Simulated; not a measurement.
# In2Na2, r2SCAN: a self-consistent calculation at fixed positions

Program: an electronic-structure code (development build), plane waves with its own PAW datasets. The cell is strained, with displaced atoms. It was generated, and needn't be a real material.

## Input

Lengths are in Å, energies in eV and positions fractional. Keys for the starting density, mixing and convergence are left out.

```yaml
crystal:
  lattice:
    - [-0.037226, 3.731508, 3.764118]
    - [3.626161, 0.123166, 3.603726]
    - [3.69669, 3.641645, 0.052637]
  atoms:
    - { symbol: In, position: [0.985773, 0.994518, 0.015455] }
    - { symbol: In, position: [0.25563, 0.257716, 0.247229] }
    - { symbol: Na, position: [0.506211, 0.484377, 0.487222] }
    - { symbol: Na, position: [0.731116, 0.724291, 0.807299] }
kpoints:
  mp_grid: { grid: [4, 5, 4], shift: [0.0, 0.5, 0.0] }
magnetization:
  spin_polarized: false
scf:
  occupations: { method: fermi_dirac, width: 0.0216 }
  lower_state_search: "off"
hamiltonian:
  pseudopotentials: { kind: paw }
  xc: r2scan
basis:
  ecutwfc: 500
```

## Result

- Free energy: -14201.6762 eV per cell, -3550.4190 eV per atom (its zero depends on the PAW datasets)
- Energy extrapolated to zero smearing: -14201.6754 eV per cell
- Valence electrons: 44
- k-points at the start of the run: 42
- Spin: not polarised

Electrons near each atom are the smooth valence density's integral over a sphere (radii in Å: In 1.40, Na 1.40). The spheres may overlap, only waves up to 11 Å⁻¹ are summed, and the values aren't ionic charges.

| Atom | Electrons |
|---|---|
| In 1 | 11.44 |
| In 2 | 11.44 |
| Na 3 | 8.29 |
| Na 4 | 8.30 |

Long-wave Fourier components of the smooth valence density, as the integral over the cell of the density times exp(-iG·r), in electrons:

| h k l | d, Å | Re | Im |
|---|---|---|---|
| 1 0 0 | 4.329 | 1.06 | -1.20 |
| 1 1 1 | 4.272 | 2.39 | 1.49 |
| 0 0 1 | 4.188 | 4.97 | -4.20 |
| 0 1 0 | 4.082 | 0.50 | -2.61 |
| 0 1 1 | 3.679 | 0.01 | 2.38 |
| 1 1 0 | 3.652 | 0.23 | 0.26 |
| 1 0 1 | 3.620 | 0.20 | 2.11 |
| 2 1 1 | 2.650 | 25.8 | 0.97 |
| 1 0 -1 | 2.631 | 24.9 | 3.02 |
| 1 1 2 | 2.594 | 24.7 | -2.07 |
| 1 -1 0 | 2.567 | 25.2 | -0.67 |
| 1 2 1 | 2.554 | 24.9 | 1.61 |
| 0 1 -1 | 2.499 | 23.8 | 3.56 |
| 2 1 0 | 2.255 | 2.53 | 1.21 |

This state isn't known to be the ground state.
